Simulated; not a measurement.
# LuAgCo4, r2SCAN: a self-consistent calculation at fixed positions

Program: an electronic-structure code (development build), plane waves with its own PAW datasets. The cell is a crystal's, with a point defect. It was generated, and needn't be a real material.

## Input

Lengths are in Å, energies in eV and positions fractional. Keys for the starting density, mixing and convergence are left out.

```yaml
crystal:
  lattice:
    - [-0.043497, 3.265514, 3.361419]
    - [3.412096, -0.092015, 3.409936]
    - [3.408979, 3.310915, -0.088898]
  atoms:
    - { symbol: Lu, position: [0.973066, 0.067468, 0.008112] }
    - { symbol: Ag, position: [0.267361, 0.280661, 0.249689] }
    - { symbol: Co, position: [0.664591, 0.589078, 0.629058] }
    - { symbol: Co, position: [0.125765, 0.634639, 0.626438] }
    - { symbol: Co, position: [0.624827, 0.626135, 0.097164] }
    - { symbol: Co, position: [0.618159, 0.145262, 0.577197] }
kpoints:
  mp_grid: { grid: [5, 5, 5], shift: [0.5, 0.0, 0.5] }
magnetization:
  spin_polarized: false
scf:
  occupations: { method: gaussian, width: 0.1184 }
  lower_state_search: "off"
hamiltonian:
  pseudopotentials: { kind: paw }
  xc: r2scan
basis:
  ecutwfc: 500
```

## Result

- Free energy: -42871.2262 eV per cell, -7145.2044 eV per atom (its zero depends on the PAW datasets)
- Energy extrapolated to zero smearing: -42871.1866 eV per cell
- Valence electrons: 112
- k-points at the start of the run: 63
- Spin: not polarised

Electrons near each atom are the smooth valence density's integral over a sphere (radii in Å: Lu 1.40, Ag 1.40, Co 1.39). The spheres may overlap, only waves up to 11 Å⁻¹ are summed, and the values aren't ionic charges.

| Atom | Electrons |
|---|---|
| Lu 1 | 23.30 |
| Ag 2 | 18.40 |
| Co 3 | 17.18 |
| Co 4 | 17.06 |
| Co 5 | 17.18 |
| Co 6 | 17.16 |

Long-wave Fourier components of the smooth valence density, as its integral over the cell times exp(-iG·r), in electrons:

| h k l | d, Å | Re | Im |
|---|---|---|---|
| 0 1 0 | 3.980 | -7.56 | -5.74 |
| 0 0 1 | 3.973 | -0.86 | 3.03 |
| 1 0 0 | 3.902 | 0.10 | 10.3 |
| 1 1 1 | 3.836 | 7.04 | -14.9 |
| 0 1 1 | 3.432 | 0.07 | -5.96 |
| 1 1 0 | 3.428 | 6.38 | -0.64 |
| 1 0 1 | 3.332 | 3.36 | 4.69 |
| 1 0 -1 | 2.440 | 24.6 | -1.31 |
| 0 1 -1 | 2.439 | 25.0 | 1.40 |
| 1 2 1 | 2.411 | 20.2 | -17.4 |
| 1 -1 0 | 2.408 | 21.5 | 1.65 |
| 1 1 2 | 2.374 | 22.7 | -6.49 |
| 2 1 1 | 2.342 | 23.7 | 2.63 |
| 1 1 -1 | 2.090 | 19.2 | -28.8 |

This state isn't known to be the ground state.
